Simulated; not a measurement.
# Ga16N15C, PBE: a self-consistent calculation at fixed positions

Program: an electronic-structure code (development build), plane waves with its own PAW datasets. The cell is a crystal's, with a point defect. It was generated, and needn't be a real material.

## Input

Lengths are in Å, energies in eV and positions fractional. Keys for the starting density, mixing and convergence are left out.

```yaml
crystal:
  lattice:
    - [-4.56223621, 4.56223621, 4.56223621]
    - [4.56223621, -4.56223621, 4.56223621]
    - [4.56223621, 4.56223621, -4.56223621]
  atoms:
    - { symbol: Ga, position: [0.0, 0.0, 0.000586549] }
    - { symbol: Ga, position: [0.0, 0.250586549, 0.75] }
    - { symbol: Ga, position: [0.0, 0.5, 0.5] }
    - { symbol: Ga, position: [0.0, 0.75, 0.25] }
    - { symbol: Ga, position: [0.250586549, 0.0, 0.75] }
    - { symbol: Ga, position: [0.25, 0.25, 0.5] }
    - { symbol: Ga, position: [0.25, 0.5, 0.25] }
    - { symbol: Ga, position: [0.25, 0.75, 0.0] }
    - { symbol: Ga, position: [0.5, 0.0, 0.5] }
    - { symbol: Ga, position: [0.5, 0.25, 0.25] }
    - { symbol: Ga, position: [0.5, 0.5, 0.0] }
    - { symbol: Ga, position: [0.5, 0.75, 0.75] }
    - { symbol: Ga, position: [0.75, 0.0, 0.25] }
    - { symbol: Ga, position: [0.75, 0.25, 0.0] }
    - { symbol: Ga, position: [0.75, 0.5, 0.75] }
    - { symbol: Ga, position: [0.749413451, 0.749413451, 0.499413451] }
    - { symbol: "N", position: [0.25, 0.25, 0.25] }
    - { symbol: "N", position: [0.25, 0.5, 0.0] }
    - { symbol: "N", position: [0.25, 0.75, 0.75] }
    - { symbol: "N", position: [0.25, 0.0, 0.5] }
    - { symbol: "N", position: [0.5, 0.25, 0.0] }
    - { symbol: "N", position: [0.5, 0.5, 0.75] }
    - { symbol: "N", position: [0.5, 0.75, 0.5] }
    - { symbol: "N", position: [0.5, 0.0, 0.25] }
    - { symbol: "N", position: [0.75, 0.25, 0.75] }
    - { symbol: "N", position: [0.75, 0.5, 0.5] }
    - { symbol: "N", position: [0.75, 0.75, 0.25] }
    - { symbol: "N", position: [0.75, 0.0, 0.0] }
    - { symbol: "N", position: [0.0, 0.25, 0.5] }
    - { symbol: "N", position: [0.0, 0.5, 0.25] }
    - { symbol: "N", position: [0.0, 0.75, 0.0] }
    - { symbol: C, position: [0.0, 0.0, 0.75], spin: 1.0 }
kpoints:
  mp_grid: { grid: [3, 3, 3], shift: [0.5, 0.5, 0.5] }
magnetization:
  spin_polarized: true
scf:
  occupations: { method: fermi_dirac, width: 0.0141 }
hamiltonian:
  pseudopotentials: { kind: paw }
  xc: pbe
basis:
  ecutwfc: 420
```

## Result

- Free energy: -66549.9968 eV per cell, -2079.6874 eV per atom (its zero depends on the PAW datasets)
- Energy extrapolated to zero smearing: -66549.9957 eV per cell
- Valence electrons: 287
- k-points at the start of the run: 4
- Spin: collinear

Electrons near each atom are the smooth valence density's integral over a sphere (radii in Å: Ga 1.40, N 1.02, C 1.06). The spheres may overlap, only waves up to 11 Å⁻¹ are summed, and the values aren't ionic charges. The spin moments are the program's own, from other spheres that don't overlap.

| Atom | Electrons | Spin moment, μB |
|---|---|---|
| Ga 1 | 12.81 | 0.01 |
| Ga 2 | 12.81 | 0.01 |
| Ga 3 | 12.76 | 0.00 |
| Ga 4 | 12.76 | 0.00 |
| Ga 5 | 12.81 | 0.01 |
| Ga 6 | 12.76 | 0.00 |
| Ga 7 | 12.76 | 0.00 |
| Ga 8 | 12.76 | 0.00 |
| Ga 9 | 12.76 | 0.00 |
| Ga 10 | 12.76 | 0.00 |
| Ga 11 | 12.76 | 0.00 |
| Ga 12 | 12.76 | 0.00 |
| Ga 13 | 12.76 | 0.00 |
| Ga 14 | 12.76 | 0.00 |
| Ga 15 | 12.76 | 0.00 |
| Ga 16 | 12.81 | 0.01 |
| N 17 | 4.95 | 0.04 |
| N 18 | 4.95 | 0.04 |
| N 19 | 4.95 | 0.04 |
| N 20 | 4.95 | 0.04 |
| N 21 | 4.95 | 0.04 |
| N 22 | 4.95 | 0.02 |
| N 23 | 4.95 | 0.04 |
| N 24 | 4.95 | 0.02 |
| N 25 | 4.95 | 0.04 |
| N 26 | 4.95 | 0.04 |
| N 27 | 4.95 | 0.04 |
| N 28 | 4.95 | 0.04 |
| N 29 | 4.95 | 0.04 |
| N 30 | 4.95 | 0.02 |
| N 31 | 4.95 | 0.04 |
| C 32 | 3.88 | 0.22 |

Long-wave Fourier components of the smooth valence density, as its integral over the cell times exp(-iG·r), in electrons:

| h k l | d, Å | Re | Im |
|---|---|---|---|
| 0 0 1 | 6.452 | 0.00 | -1.03 |
| 0 1 0 | 6.452 | -1.03 | 0.00 |
| 0 1 -1 | 6.452 | 0.00 | 1.03 |
| 1 0 0 | 6.452 | -1.03 | 0.00 |
| 1 0 -1 | 6.452 | 0.00 | 1.03 |
| 1 -1 0 | 6.452 | -1.03 | 0.00 |
| 1 1 -1 | 4.562 | 0.00 | 1.10 |
| 1 -1 1 | 4.562 | 0.00 | -1.10 |
| 1 -1 -1 | 4.562 | 0.00 | 1.10 |
| 2 -1 -1 | 3.725 | 0.08 | 1.05 |
| 0 1 1 | 3.725 | 0.08 | -1.05 |
| 0 1 -2 | 3.725 | 1.05 | 0.08 |
| 0 2 -1 | 3.725 | 0.08 | 1.05 |
| 1 0 1 | 3.725 | 0.08 | -1.05 |

This state isn't known to be the ground state.
